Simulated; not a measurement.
# H2Hf, a composed functional: a self-consistent calculation at fixed positions

Program: an electronic-structure code (development build), plane waves with its own PAW datasets. The cell matches entry 2310961 of the Crystallography Open Database, at 0.999 times its volume per atom.

## Input

Lengths are in Å, energies in eV and positions fractional. Keys for the starting density, mixing and convergence are left out.

```yaml
crystal:
  lattice:
    - [-1.738166, 1.738166, 2.179455]
    - [1.738166, -1.738166, 2.179455]
    - [1.738166, 1.738166, -2.179455]
  atoms:
    - { symbol: H, position: [0.75, 0.25, 0.5] }
    - { symbol: H, position: [0.25, 0.75, 0.5] }
    - { symbol: Hf, position: [0.0, 0.0, 0.0] }
kpoints:
  mp_grid: { grid: [4, 4, 5], shift: [0, 0, 0] }
magnetization:
  spin_polarized: false
scf:
  occupations: { method: gaussian, width: 0.0106 }
hamiltonian:
  pseudopotentials: { kind: paw }
  xc:
    exchange: pbe
    correlation: pbe
    exx: { coeff: 0.226, omega: 0.318 }
basis:
  ecutwfc: 420
```

## Result

The hybrid ran on the mesh above. Its free energy and density were then corrected to a 7×7×7 mesh, by adding the change that a PBE run showed between the two meshes.

- Free energy: -15754.9225 eV per cell, -5251.6408 eV per atom (its zero depends on the PAW datasets)
- Valence electrons: 28
- k-points at the start of the run: 27
- Spin: not polarised

Electrons near each atom are the smooth valence density's integral over a sphere (radii in Å: H 0.66, Hf 1.40). The spheres may overlap, only waves up to 11 Å⁻¹ are summed, and the values aren't ionic charges.

| Atom | Electrons |
|---|---|
| H 1 | 0.74 |
| H 2 | 0.74 |
| Hf 3 | 24.10 |

Long-wave Fourier components of the smooth valence density, as its integral over the cell times exp(-iG·r), in electrons:

| h k l | d, Å | Re | Im |
|---|---|---|---|
| 0 1 -1 | 2.718 | 16.1 | 0.00 |
| 1 0 0 | 2.718 | 16.1 | 0.00 |
| 0 1 0 | 2.718 | 16.1 | 0.00 |
| 1 0 -1 | 2.718 | 16.1 | 0.00 |
| 0 0 1 | 2.458 | 13.8 | 0.00 |
| 1 -1 0 | 2.458 | 13.8 | 0.00 |
| 1 1 -1 | 2.179 | 12.3 | 0.00 |
| 1 -1 1 | 1.738 | 10.8 | 0.00 |
| 1 -1 -1 | 1.738 | 10.8 | 0.00 |
| 1 1 0 | 1.631 | 9.82 | 0.00 |
| 1 1 -2 | 1.631 | 9.82 | 0.00 |
| 0 2 -1 | 1.631 | 9.81 | 0.00 |
| 2 0 -1 | 1.631 | 9.81 | 0.00 |
| 0 1 1 | 1.464 | 7.46 | 0.00 |

This state isn't known to be the ground state.
